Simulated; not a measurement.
# ThN, PBE: a self-consistent calculation at fixed positions

Program: an electronic-structure code (development build), plane waves with its own PAW datasets. The cell is a known structure type with other elements put in, at an estimated volume. It was generated, and needn't be a real material.

## Input

Lengths are in Å, energies in eV and positions fractional. Keys for the starting density, mixing and convergence are left out.

```yaml
crystal:
  lattice:
    - [0.0, 2.566563, 2.566563]
    - [2.566563, 0.0, 2.566563]
    - [2.566563, 2.566563, 0.0]
  atoms:
    - { symbol: Th, position: [0.0, 0.0, 0.0] }
    - { symbol: "N", position: [0.5, 0.5, 0.5] }
kpoints:
  mp_grid: { grid: [6, 6, 6], shift: [0.0, 0.0, 0.0] }
magnetization:
  spin_polarized: false
scf:
  occupations: { method: fermi_dirac }
  lower_state_search: "off"
hamiltonian:
  pseudopotentials: { kind: paw }
  xc: pbe
basis:
  ecutwfc: 420
```

## Result

- Free energy: -13620.8062 eV per cell, -6810.4031 eV per atom (its zero depends on the PAW datasets)
- Energy extrapolated to zero smearing: -13620.7987 eV per cell
- Valence electrons: 17
- k-points at the start of the run: 16
- Spin: not polarised

Electrons near each atom are the smooth valence density's integral over a sphere (radii in Å: Th 1.40, N 1.02). The spheres may overlap, only waves up to 11 Å⁻¹ are summed, and the values aren't ionic charges.

| Atom | Electrons |
|---|---|
| Th 1 | 8.69 |
| N 2 | 4.86 |

Long-wave Fourier components of the smooth valence density, as its integral over the cell times exp(-iG·r), in electrons:

| h k l | d, Å | Re | Im |
|---|---|---|---|
| 0 1 0 | 2.964 | 0.32 | 0.00 |
| 1 0 0 | 2.964 | 0.32 | 0.00 |
| 1 1 1 | 2.964 | 0.32 | 0.00 |
| 0 0 1 | 2.964 | 0.32 | 0.00 |
| 0 1 1 | 2.567 | 5.66 | 0.00 |
| 1 0 1 | 2.567 | 5.66 | 0.00 |
| 1 1 0 | 2.567 | 5.66 | 0.00 |
| 1 -1 0 | 1.815 | 2.19 | 0.00 |
| 1 2 1 | 1.815 | 2.19 | 0.00 |
| 2 1 1 | 1.815 | 2.19 | 0.00 |
| 0 1 -1 | 1.815 | 2.19 | 0.00 |
| 1 0 -1 | 1.815 | 2.19 | 0.00 |
| 1 1 2 | 1.815 | 2.19 | 0.00 |
| 0 2 1 | 1.548 | -1.17 | 0.00 |

This state isn't known to be the ground state.
